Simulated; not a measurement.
# Ni2Ti2O6, a composed functional: a self-consistent calculation at fixed positions

Program: an electronic-structure code (development build), plane waves with its own PAW datasets. The cell is strained, with displaced atoms. It was generated, and needn't be a real material.

## Input

Lengths are in Å, energies in eV and positions fractional. Keys for the starting density, mixing and convergence are left out.

```yaml
crystal:
  lattice:
    - [2.353743, -1.644525, -4.249913]
    - [0.048927, 2.854568, -4.213945]
    - [3.084543, 1.674163, 4.206137]
  atoms:
    - { symbol: Ni, position: [0.352321, 0.359619, 0.029775] }
    - { symbol: Ni, position: [0.654256, 0.602846, 0.934079] }
    - { symbol: Ti, position: [0.089426, 0.217729, 0.443731] }
    - { symbol: Ti, position: [0.878933, 0.830746, 0.549428] }
    - { symbol: O, position: [0.591728, 0.947333, 0.765896] }
    - { symbol: O, position: [0.2617, 0.580307, 0.739728] }
    - { symbol: O, position: [0.975965, 0.172238, 0.668987] }
    - { symbol: O, position: [0.472478, 0.990431, 0.230355] }
    - { symbol: O, position: [0.720535, 0.4716, 0.221562] }
    - { symbol: O, position: [0.043222, 0.780655, 0.250108] }
kpoints:
  mp_grid: { grid: [3, 3, 2], shift: [0, 0, 0] }
magnetization:
  spin_polarized: false
scf:
  occupations: { method: gaussian, width: 0.0166 }
hamiltonian:
  pseudopotentials: { kind: paw }
  xc: { preset: r2scan0, exx: 0.164 }
basis:
  ecutwfc: 500
```

## Result

The hybrid ran on the mesh above. Its free energy and density were then corrected to a 4×4×4 mesh, by adding the change that an r2SCAN run showed between the two meshes.

- Free energy: -20105.4197 eV per cell, -2010.5420 eV per atom (its zero depends on the PAW datasets)
- Valence electrons: 96
- k-points at the start of the run: 10
- Spin: not polarised

Electrons near each atom are the smooth valence density's integral over a sphere (radii in Å: Ni 1.38, Ti 1.40, O 0.95). The spheres may overlap, only waves up to 11 Å⁻¹ are summed, and the values aren't ionic charges.

| Atom | Electrons |
|---|---|
| Ni 1 | 17.59 |
| Ni 2 | 18.22 |
| Ti 3 | 11.91 |
| Ti 4 | 12.20 |
| O 5 | 5.67 |
| O 6 | 5.87 |
| O 7 | 5.91 |
| O 8 | 5.68 |
| O 9 | 5.87 |
| O 10 | 5.70 |

Long-wave Fourier components of the smooth valence density, as the integral over the cell of the density times exp(-iG·r), in electrons:

| h k l | d, Å | Re | Im |
|---|---|---|---|
| 0 0 1 | 4.618 | 11.5 | 2.32 |
| 1 1 -1 | 4.224 | -1.87 | -1.14 |
| 0 1 0 | 4.194 | -11.7 | 0.70 |
| 1 0 0 | 4.184 | -4.73 | 2.93 |
| 1 0 -1 | 3.745 | -26.0 | 0.73 |
| 1 1 0 | 3.744 | -9.12 | 0.00 |
| 0 1 -1 | 3.670 | -19.3 | 0.80 |
| 0 1 1 | 2.740 | -27.8 | -1.45 |
| 1 1 -2 | 2.727 | -22.7 | 4.19 |
| 1 0 1 | 2.704 | -32.0 | -1.79 |
| 2 1 -1 | 2.564 | 21.9 | 2.56 |
| 1 2 -1 | 2.545 | 24.5 | 2.07 |
| 1 -1 0 | 2.527 | 27.1 | 1.36 |
| 1 0 -2 | 2.362 | 3.63 | 2.39 |

This state isn't known to be the ground state. Spin polarisation was switched off, and a magnetic state may lie much lower.
